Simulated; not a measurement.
# B4Pd4, a composed functional: a self-consistent calculation at fixed positions

Program: an electronic-structure code (development build), plane waves with its own PAW datasets. The cell is a known structure type with other elements put in, then strained and with its atoms displaced. It was generated, and needn't be a real material.

## Input

Lengths are in Å, energies in eV and positions fractional. Keys for the starting density, mixing and convergence are left out.

```yaml
crystal:
  lattice:
    - [5.11911, 0.190883, -0.024553]
    - [0.115227, 3.014056, -0.048268]
    - [-0.026896, -0.08759, 5.618892]
  atoms:
    - { symbol: B, position: [0.18497, 0.234684, 0.582683] }
    - { symbol: B, position: [0.330828, 0.753022, 0.066889] }
    - { symbol: B, position: [0.664761, 0.269384, 0.926648] }
    - { symbol: B, position: [0.819497, 0.76119, 0.421672] }
    - { symbol: Pd, position: [0.008052, 0.264234, 0.187566] }
    - { symbol: Pd, position: [0.479785, 0.782085, 0.6877] }
    - { symbol: Pd, position: [0.526894, 0.240844, 0.323001] }
    - { symbol: Pd, position: [0.988619, 0.734255, 0.815592] }
kpoints:
  mp_grid: { grid: [3, 4, 2], shift: [0, 0, 0] }
magnetization:
  spin_polarized: false
scf:
  occupations: { method: gaussian, width: 0.0784 }
hamiltonian:
  pseudopotentials: { kind: paw }
  xc: { exchange: pbe, correlation: pbe, exx: { coeff: 0.272 } }
basis:
  ecutwfc: 420
```

## Result

The hybrid ran on the mesh above. Its free energy and density were then corrected to a 4×6×3 mesh, by adding the change that a PBE run showed between the two meshes.

- Free energy: -28521.0040 eV per cell, -3565.1255 eV per atom (its zero depends on the PAW datasets)
- Valence electrons: 84
- k-points at the start of the run: 14
- Spin: not polarised

Electrons near each atom are the smooth valence density's integral over a sphere (radii in Å: B 1.15, Pd 1.40). The spheres may overlap, only waves up to 11 Å⁻¹ are summed, and the values aren't ionic charges.

| Atom | Electrons |
|---|---|
| B 1 | 2.75 |
| B 2 | 2.63 |
| B 3 | 2.67 |
| B 4 | 2.77 |
| Pd 5 | 17.83 |
| Pd 6 | 17.98 |
| Pd 7 | 17.90 |
| Pd 8 | 17.84 |

Long-wave Fourier components of the smooth valence density, as its integral over the cell times exp(-iG·r), in electrons:

| h k l | d, Å | Re | Im |
|---|---|---|---|
| 0 0 1 | 5.617 | -0.52 | 0.45 |
| 1 0 0 | 5.108 | -0.10 | 0.91 |
| 1 0 -1 | 3.794 | 16.4 | 0.34 |
| 1 0 1 | 3.764 | 21.1 | -0.90 |
| 0 1 0 | 3.007 | 0.92 | -0.22 |
| 0 0 2 | 2.808 | -27.1 | 1.33 |
| 0 1 -1 | 2.686 | 34.3 | -0.35 |
| 1 1 0 | 2.681 | -2.87 | -0.18 |
| 0 1 1 | 2.617 | -37.6 | 2.15 |
| 2 0 0 | 2.554 | 36.9 | -0.39 |
| 1 -1 0 | 2.510 | -5.94 | -0.46 |
| 1 0 -2 | 2.469 | 4.37 | 0.32 |
| 1 0 2 | 2.453 | -6.30 | -0.85 |
| 1 1 -1 | 2.450 | 1.24 | 1.34 |

This state isn't known to be the ground state.
